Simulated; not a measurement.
# O4BrGdBi2, r2SCAN +U: a self-consistent calculation at fixed positions

Program: an electronic-structure code (development build), plane waves with its own PAW datasets. The cell matches entry 1526516 of the Crystallography Open Database, at 1.014 times its volume per atom.

## Input

Lengths are in Å, energies in eV and positions fractional. Keys for the starting density, mixing and convergence are left out.

```yaml
crystal:
  lattice:
    - [3.913303, 0.0, 0.0]
    - [0.0, 3.913303, 0.0]
    - [0.0, 0.0, 9.213208]
  atoms:
    - { symbol: O, position: [0.5, 0.0, 0.847] }
    - { symbol: O, position: [0.0, 0.5, 0.847] }
    - { symbol: O, position: [0.5, 0.0, 0.153] }
    - { symbol: O, position: [0.0, 0.5, 0.153] }
    - { symbol: Br, position: [0.0, 0.0, 0.5] }
    - { symbol: Gd, position: [0.0, 0.0, 0.0], spin: 2.1 }
    - { symbol: Bi, position: [0.5, 0.5, 0.7265] }
    - { symbol: Bi, position: [0.5, 0.5, 0.2735] }
kpoints:
  mp_grid: { grid: [5, 5, 2], shift: [0.0, 0.0, 0.5] }
magnetization:
  spin_polarized: true
scf:
  occupations: { method: cold, width: 0.0104 }
hamiltonian:
  pseudopotentials: { kind: paw }
  xc: r2scan
  hubbard:
    projectors: all-electron-ortho-atomic
    sites:
      - { species: Gd, l: f, u_eff: 6.29 }
      - { species: O, l: p, u_eff: 1.08 }
    double_counting: amf
basis:
  ecutwfc: 500
```

## Result

- Free energy: -39248.2104 eV per cell, -4906.0263 eV per atom (its zero depends on the PAW datasets)
- Energy extrapolated to zero smearing: -39248.2104 eV per cell
- Valence electrons: 79
- k-points at the start of the run: 25 (the crystal's symmetry wasn't imposed)
- Spin: collinear
- Total spin moment of the cell: about 1.0 μB

Electrons near each atom are the smooth valence density's integral over a sphere (radii in Å: O 0.95, Br 1.40, Gd 1.40, Bi 1.40). The spheres may overlap, only waves up to 11 Å⁻¹ are summed, and the values aren't ionic charges. The spin moments are the program's own, from other spheres that don't overlap.

| Atom | Electrons | Spin moment, μB |
|---|---|---|
| O 1 | 5.72 | 0.00 |
| O 2 | 5.72 | 0.00 |
| O 3 | 5.72 | 0.00 |
| O 4 | 5.72 | 0.00 |
| Br 5 | 6.10 | 0.00 |
| Gd 6 | 15.67 | 0.98 |
| Bi 7 | 12.68 | 0.00 |
| Bi 8 | 12.68 | 0.00 |

Long-wave Fourier components of the smooth valence density, as its integral over the cell times exp(-iG·r), in electrons:

| h k l | d, Å | Re | Im |
|---|---|---|---|
| 0 0 1 | 9.213 | 19.6 | 0.00 |
| 0 0 2 | 4.607 | -9.72 | 0.00 |
| 0 1 0 | 3.913 | -2.74 | 0.00 |
| 1 0 0 | 3.913 | -2.74 | 0.00 |
| 0 1 1 | 3.602 | 11.0 | 0.00 |
| 0 1 -1 | 3.602 | 11.0 | 0.00 |
| 1 0 1 | 3.602 | 11.0 | 0.00 |
| 1 0 -1 | 3.602 | 11.0 | 0.00 |
| 0 0 3 | 3.071 | -3.33 | 0.00 |
| 0 1 2 | 2.982 | 28.1 | 0.00 |
| 0 1 -2 | 2.982 | 28.1 | 0.00 |
| 1 0 2 | 2.982 | 28.1 | 0.00 |
| 1 0 -2 | 2.982 | 28.1 | 0.00 |
| 1 1 0 | 2.767 | 9.21 | 0.00 |

This state isn't known to be the ground state.
